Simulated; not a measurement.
# Ge2ErPd2, LDA: a self-consistent calculation at fixed positions

Program: an electronic-structure code (development build), plane waves with its own PAW datasets. The cell is a known structure type with other elements put in, at an estimated volume. It was generated, and needn't be a real material.

## Input

Lengths are in Å, energies in eV and positions fractional. Keys for the starting density, mixing and convergence are left out.

```yaml
crystal:
  lattice:
    - [0.0, 4.216193, 0.0]
    - [4.216193, 0.0, 0.0]
    - [2.108096, 2.108096, -5.011332]
  atoms:
    - { symbol: Ge, position: [0.3765, 0.3765, 0.247] }
    - { symbol: Ge, position: [0.6235, 0.6235, 0.753] }
    - { symbol: Er, position: [0.0, 0.0, 0.0] }
    - { symbol: Pd, position: [0.75, 0.25, 0.5] }
    - { symbol: Pd, position: [0.25, 0.75, 0.5] }
kpoints:
  mp_grid: { grid: [5, 5, 4], shift: [0.0, 0.0, 0.0] }
magnetization:
  spin_polarized: false
scf:
  occupations: { method: tetrahedron }
  lower_state_search: "off"
hamiltonian:
  pseudopotentials: { kind: paw }
  xc: lda
basis:
  ecutwfc: 420
```

## Result

- Free energy: -33986.1676 eV per cell, -6797.2335 eV per atom (its zero depends on the PAW datasets)
- Valence electrons: 86
- k-points at the start of the run: 33
- Spin: not polarised

Electrons near each atom are the smooth valence density's integral over a sphere (radii in Å: Ge 1.40, Er 1.40, Pd 1.40). The spheres may overlap, only waves up to 11 Å⁻¹ are summed, and the values aren't ionic charges.

| Atom | Electrons |
|---|---|
| Ge 1 | 13.33 |
| Ge 2 | 13.33 |
| Er 3 | 19.97 |
| Pd 4 | 17.63 |
| Pd 5 | 17.63 |

Long-wave Fourier components of the smooth valence density, as its integral over the cell times exp(-iG·r), in electrons:

| h k l | d, Å | Re | Im |
|---|---|---|---|
| 0 0 1 | 5.011 | -11.6 | 0.00 |
| 0 1 0 | 3.886 | 1.06 | 0.00 |
| 0 1 1 | 3.886 | 1.06 | 0.00 |
| 1 0 0 | 3.886 | 1.06 | 0.00 |
| 1 0 1 | 3.886 | 1.06 | 0.00 |
| 1 1 1 | 2.981 | 10.6 | 0.00 |
| 1 -1 0 | 2.981 | 10.6 | 0.00 |
| 0 1 2 | 2.619 | 25.4 | 0.00 |
| 0 1 -1 | 2.619 | 25.4 | 0.00 |
| 1 0 2 | 2.619 | 25.4 | 0.00 |
| 1 0 -1 | 2.619 | 25.4 | 0.00 |
| 1 1 2 | 2.562 | 33.5 | 0.00 |
| 1 1 0 | 2.562 | 33.5 | 0.00 |
| 1 -1 1 | 2.562 | 33.5 | 0.00 |

This state isn't known to be the ground state.
